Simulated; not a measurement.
# O2C2H2, PBE: a self-consistent calculation at fixed positions

Program: an electronic-structure code (development build), plane waves with its own PAW datasets. The system is an isolated atom, molecule or cluster in a periodic box.

## Input

Lengths are in Å, energies in eV and positions fractional. Keys for the starting density, mixing and convergence are left out.

```yaml
crystal:
  lattice:
    - [10.13197, 0.0, 0.0]
    - [0.0, 8.20786, 0.0]
    - [0.0, 0.0, 10.497691]
  atoms:
    - { symbol: O, position: [0.450258021, 0.56979225, 0.390527807] }
    - { symbol: C, position: [0.443690847, 0.502432358, 0.501084991] }
    - { symbol: C, position: [0.53845631, 0.467514559, 0.585841485] }
    - { symbol: O, position: [0.65149078, 0.455668698, 0.663632214] }
    - { symbol: H, position: [0.40025471, 0.51602457, 0.336367786] }
    - { symbol: H, position: [0.34850922, 0.43020775, 0.52328379] }
kpoints:
  mp_grid: { grid: [1, 1, 1], shift: [0.0, 0.0, 0.0] }
magnetization:
  spin_polarized: false
scf:
  occupations: { method: fixed }
  lower_state_search: "off"
hamiltonian:
  pseudopotentials: { kind: paw }
  xc: pbe
basis:
  ecutwfc: 420
```

## Result

- Free energy: -1663.1731 eV per cell, -277.1955 eV per atom (its zero depends on the PAW datasets)
- Valence electrons: 22
- k-points at the start of the run: 1
- Spin: not polarised

Electrons near each atom are the smooth valence density's integral over a sphere (radii in Å: O 0.95, C 1.06, H 0.66). The spheres may overlap, only waves up to 11 Å⁻¹ are summed, and the values aren't ionic charges.

| Atom | Electrons |
|---|---|
| O 1 | 6.18 |
| C 2 | 5.08 |
| C 3 | 4.25 |
| O 4 | 5.54 |
| H 5 | 1.31 |
| H 6 | 0.79 |

Long-wave Fourier components of the smooth valence density, as its integral over the cell times exp(-iG·r), in electrons:

| h k l | d, Å | Re | Im |
|---|---|---|---|
| 0 0 1 | 10.498 | -16.0 | 2.78 |
| 1 0 0 | 10.132 | -17.5 | 1.52 |
| 0 1 0 | 8.208 | -19.7 | -0.03 |
| 1 0 1 | 7.290 | 7.29 | -0.32 |
| 1 0 -1 | 7.290 | 19.0 | 1.08 |
| 0 1 1 | 6.466 | 17.7 | -2.91 |
| 0 1 -1 | 6.466 | 10.9 | 2.47 |
| 1 1 0 | 6.378 | 17.6 | -2.14 |
| 1 -1 0 | 6.378 | 13.6 | -0.80 |
| 1 1 1 | 5.451 | -10.2 | 1.74 |
| 1 1 -1 | 5.451 | -15.6 | -1.08 |
| 1 -1 1 | 5.451 | -2.72 | -0.70 |
| 1 -1 -1 | 5.451 | -18.5 | -1.07 |
| 0 0 2 | 5.249 | 3.76 | -1.89 |

This state isn't known to be the ground state.
